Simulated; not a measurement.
# EuS2Na, r2SCAN: a self-consistent calculation at fixed positions

Program: an electronic-structure code (development build), plane waves with its own PAW datasets. The cell is a known structure type with other elements put in, at an estimated volume. It was generated, and needn't be a real material.

## Input

Lengths are in Å, energies in eV and positions fractional. Keys for the starting density, mixing and convergence are left out.

```yaml
crystal:
  lattice:
    - [4.02323, 0.0, 0.0]
    - [-2.011615, 3.484223, 0.0]
    - [0.0, -2.322812, 6.659672]
  atoms:
    - { symbol: Eu, position: [0.0, 0.0, 0.0] }
    - { symbol: S, position: [0.259, 0.518, 0.777] }
    - { symbol: S, position: [0.741, 0.482, 0.223] }
    - { symbol: Na, position: [0.5, 0.0, 0.5] }
kpoints:
  mp_grid: { grid: [5, 6, 3], shift: [0.5, 0.0, 0.5] }
magnetization:
  spin_polarized: false
scf:
  occupations: { method: fermi_dirac, width: 0.0216 }
  lower_state_search: standard
hamiltonian:
  pseudopotentials: { kind: paw }
  xc: r2scan
basis:
  ecutwfc: 500
```

## Result

- Free energy: -12081.2169 eV per cell, -3020.3042 eV per atom (its zero depends on the PAW datasets)
- Energy extrapolated to zero smearing: -12081.2169 eV per cell
- Valence electrons: 38
- k-points at the start of the run: 46
- Spin: not polarised

Electrons near each atom are the smooth valence density's integral over a sphere (radii in Å: Eu 1.40, S 1.32, Na 1.40). The spheres may overlap, only waves up to 11 Å⁻¹ are summed, and the values aren't ionic charges.

| Atom | Electrons |
|---|---|
| Eu 1 | 14.71 |
| S 2 | 5.41 |
| S 3 | 5.41 |
| Na 4 | 8.22 |

Long-wave Fourier components of the smooth valence density, as its integral over the cell times exp(-iG·r), in electrons:

| h k l | d, Å | Re | Im |
|---|---|---|---|
| 0 0 1 | 6.660 | 8.18 | 0.00 |
| 1 0 0 | 3.432 | 3.27 | 0.00 |
| 1 -1 0 | 3.432 | 3.27 | 0.00 |
| 0 1 -1 | 3.432 | 3.27 | 0.00 |
| 0 0 2 | 3.330 | 11.4 | 0.00 |
| 0 1 0 | 3.290 | 11.0 | 0.00 |
| 1 0 -1 | 3.290 | 11.0 | 0.00 |
| 1 -1 1 | 3.290 | 11.0 | 0.00 |
| 1 0 1 | 2.858 | 20.5 | 0.00 |
| 1 -1 -1 | 2.858 | 20.5 | 0.00 |
| 0 1 -2 | 2.858 | 20.5 | 0.00 |
| 0 1 1 | 2.626 | 0.93 | 0.00 |
| 1 0 -2 | 2.626 | 0.93 | 0.00 |
| 1 -1 2 | 2.626 | 0.93 | 0.00 |

This state isn't known to be the ground state.
